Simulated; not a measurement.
# Mn4Sn2, a composed functional: a self-consistent calculation at fixed positions

Program: an electronic-structure code (development build), plane waves with its own PAW datasets. The cell is a known structure type with other elements put in, at an estimated volume. It was generated, and needn't be a real material.

## Input

Lengths are in Å, energies in eV and positions fractional. Keys for the starting density, mixing and convergence are left out.

```yaml
crystal:
  lattice:
    - [-3.081848, 3.081848, 2.592783]
    - [3.081848, -3.081848, 2.592783]
    - [3.081848, 3.081848, -2.592783]
  atoms:
    - { symbol: Mn, position: [0.6663, 0.1663, 0.8326], spin: 4.5 }
    - { symbol: Mn, position: [0.1663, 0.3337, 0.5], spin: 4.5 }
    - { symbol: Mn, position: [0.3337, 0.8337, 0.1674], spin: 4.5 }
    - { symbol: Mn, position: [0.8337, 0.6663, 0.5], spin: 4.5 }
    - { symbol: Sn, position: [0.25, 0.25, 0.0] }
    - { symbol: Sn, position: [0.75, 0.75, 0.0] }
kpoints:
  mp_grid: { grid: [3, 3, 3], shift: [0, 0, 0] }
magnetization:
  spin_polarized: true
scf:
  occupations: { method: cold, width: 0.0249 }
hamiltonian:
  pseudopotentials: { kind: paw }
  xc:
    exchange: pbe
    correlation: pbe
    exx: { coeff: 0.298, omega: 0.307 }
basis:
  ecutwfc: 420
```

## Result

The hybrid ran on the mesh above. Its free energy and density were then corrected to a 5×5×4 mesh, by adding the change that a PBE run showed between the two meshes.

- Free energy: -27647.2553 eV per cell, -4607.8759 eV per atom (its zero depends on the PAW datasets)
- Valence electrons: 88
- k-points at the start of the run: 6
- Spin: collinear
- Total spin moment of the cell: about 15.4 μB

Electrons near each atom are the smooth valence density's integral over a sphere (radii in Å: Mn 1.40, Sn 1.40). The spheres may overlap, only waves up to 11 Å⁻¹ are summed, and the values aren't ionic charges. The spin moments are the program's own, from other spheres that don't overlap.

| Atom | Electrons | Spin moment, μB |
|---|---|---|
| Mn 1 | 14.29 | 3.94 |
| Mn 2 | 14.29 | 3.94 |
| Mn 3 | 14.29 | 3.94 |
| Mn 4 | 14.29 | 3.94 |
| Sn 5 | 12.94 | -0.15 |
| Sn 6 | 12.94 | -0.15 |

Long-wave Fourier components of the smooth valence density, as its integral over the cell times exp(-iG·r), in electrons:

| h k l | d, Å | Re | Im |
|---|---|---|---|
| 0 0 1 | 4.358 | 8.58 | 0.00 |
| 1 -1 0 | 4.358 | 8.58 | 0.00 |
| 1 -1 1 | 3.082 | -4.28 | 0.00 |
| 1 -1 -1 | 3.082 | -4.28 | 0.00 |
| 1 1 -1 | 2.593 | 23.3 | 0.00 |
| 0 1 1 | 2.434 | 26.8 | 0.00 |
| 0 1 -2 | 2.434 | -26.8 | 0.00 |
| 1 0 1 | 2.434 | -26.8 | 0.00 |
| 1 0 -2 | 2.434 | 26.8 | 0.00 |
| 1 -2 0 | 2.434 | -26.8 | 0.00 |
| 1 -2 1 | 2.434 | 26.8 | 0.00 |
| 2 -1 0 | 2.434 | 26.8 | 0.00 |
| 2 -1 -1 | 2.434 | -26.8 | 0.00 |
| 0 2 -1 | 2.228 | -20.3 | 0.00 |

This state isn't known to be the ground state.
